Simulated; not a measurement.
# Hg4U2, PBE: a self-consistent calculation at fixed positions

Program: an electronic-structure code (development build), plane waves with its own PAW datasets. The cell matches entry 1523638 of the Crystallography Open Database, at 1.004 times its volume per atom.

## Input

Lengths are in Å, energies in eV and positions fractional. Keys for the starting density, mixing and convergence are left out.

```yaml
crystal:
  lattice:
    - [2.49151193, 4.31542284, 0.0]
    - [7.4745358, -4.31542284, 0.0]
    - [0.0, 0.0, 3.22254236]
  atoms:
    - { symbol: Hg, position: [0.0, 0.3333, 0.5] }
    - { symbol: Hg, position: [0.5, 0.8333, 0.5] }
    - { symbol: Hg, position: [0.49995, 0.16665, 0.5] }
    - { symbol: Hg, position: [0.99995, 0.66665, 0.5] }
    - { symbol: U, position: [0.0, 0.0, 0.0], spin: 2.0 }
    - { symbol: U, position: [0.5, 0.5, 0.0], spin: -2.0 }
kpoints:
  mp_grid: { grid: [4, 2, 6], shift: [0.0, 0.0, 0.0] }
magnetization:
  spin_polarized: true
scf:
  occupations: { method: fermi_dirac }
hamiltonian:
  pseudopotentials: { kind: paw }
  xc: pbe
basis:
  ecutwfc: 420
```

## Result

- Free energy: -83434.2438 eV per cell, -13905.7073 eV per atom (its zero depends on the PAW datasets)
- Energy extrapolated to zero smearing: -83434.0908 eV per cell
- Valence electrons: 108
- k-points at the start of the run: 24
- Spin: collinear
- Total spin moment of the cell: about 0.0 μB

Electrons near each atom are the smooth valence density's integral over a sphere (radii in Å: Hg 1.40, U 1.40). The spheres may overlap, only waves up to 11 Å⁻¹ are summed, and the values aren't ionic charges. The spin moments are the program's own, from other spheres that don't overlap.

| Atom | Electrons | Spin moment, μB |
|---|---|---|
| Hg 1 | 18.73 | 0.00 |
| Hg 2 | 18.73 | 0.00 |
| Hg 3 | 18.73 | 0.00 |
| Hg 4 | 18.73 | 0.00 |
| U 5 | 10.95 | 2.71 |
| U 6 | 10.95 | -2.71 |

Long-wave Fourier components of the smooth valence density, as the integral over the cell of the density times exp(-iG·r), in electrons:

| h k l | d, Å | Re | Im |
|---|---|---|---|
| 0 2 0 | 4.315 | -14.1 | -0.01 |
| 1 1 0 | 4.315 | -14.1 | -0.01 |
| 1 -1 0 | 4.315 | -14.1 | 0.00 |
| 0 0 1 | 3.223 | -40.8 | 0.00 |
| 0 2 1 | 2.582 | 29.8 | 0.01 |
| 0 2 -1 | 2.582 | 29.8 | 0.01 |
| 1 1 1 | 2.582 | 29.8 | 0.01 |
| 1 1 -1 | 2.582 | 29.8 | 0.01 |
| 1 -1 1 | 2.582 | 29.8 | 0.00 |
| 1 -1 -1 | 2.582 | 29.8 | 0.00 |
| 1 3 0 | 2.491 | 49.4 | 0.03 |
| 1 -3 0 | 2.491 | 49.4 | -0.01 |
| 2 0 0 | 2.491 | 49.4 | 0.01 |
| 0 4 0 | 2.158 | -11.7 | -0.01 |

This state isn't known to be the ground state. An open f shell has many self-consistent states, and a run often ends in a higher one.
